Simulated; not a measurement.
# SnTe, PBE: a self-consistent calculation at fixed positions

Program: an electronic-structure code (development build), plane waves with its own PAW datasets. The cell matches entry 9008726 of the Crystallography Open Database, at 1.011 times its volume per atom.

## Input

Lengths are in Å, energies in eV and positions fractional. Keys for the starting density, mixing and convergence are left out.

```yaml
crystal:
  lattice:
    - [0.0, 3.167886, 3.167886]
    - [3.167886, 0.0, 3.167886]
    - [3.167886, 3.167886, 0.0]
  atoms:
    - { symbol: Sn, position: [0.0, 0.0, 0.0] }
    - { symbol: Te, position: [0.5, 0.5, 0.5] }
kpoints:
  mp_grid: { grid: [5, 5, 5], shift: [0.0, 0.0, 0.0] }
magnetization:
  spin_polarized: false
scf:
  occupations: { method: fermi_dirac, width: 0.0898 }
  lower_state_search: "off"
hamiltonian:
  pseudopotentials: { kind: paw }
  xc: pbe
basis:
  ecutwfc: 420
```

## Result

- Free energy: -13004.7412 eV per cell, -6502.3706 eV per atom (its zero depends on the PAW datasets)
- Energy extrapolated to zero smearing: -13004.7399 eV per cell
- Valence electrons: 30
- k-points at the start of the run: 10
- Spin: not polarised

Electrons near each atom are the smooth valence density's integral over a sphere (radii in Å: Sn 1.40, Te 1.40). The spheres may overlap, only waves up to 11 Å⁻¹ are summed, and the values aren't ionic charges.

| Atom | Electrons |
|---|---|
| Sn 1 | 12.04 |
| Te 2 | 14.09 |

Long-wave Fourier components of the smooth valence density, as its integral over the cell times exp(-iG·r), in electrons:

| h k l | d, Å | Re | Im |
|---|---|---|---|
| 0 0 1 | 3.658 | -1.55 | 0.00 |
| 0 1 0 | 3.658 | -1.55 | 0.00 |
| 1 0 0 | 3.658 | -1.55 | 0.00 |
| 1 1 1 | 3.658 | -1.55 | 0.00 |
| 0 1 1 | 3.168 | 18.3 | 0.00 |
| 1 0 1 | 3.168 | 18.3 | 0.00 |
| 1 1 0 | 3.168 | 18.3 | 0.00 |
| 1 2 1 | 2.240 | 12.9 | 0.00 |
| 2 1 1 | 2.240 | 12.9 | 0.00 |
| 0 1 -1 | 2.240 | 12.9 | 0.00 |
| 1 0 -1 | 2.240 | 12.9 | 0.00 |
| 1 1 2 | 2.240 | 12.9 | 0.00 |
| 1 -1 0 | 2.240 | 12.9 | 0.00 |
| 0 2 1 | 1.910 | -0.67 | 0.00 |

This state isn't known to be the ground state.
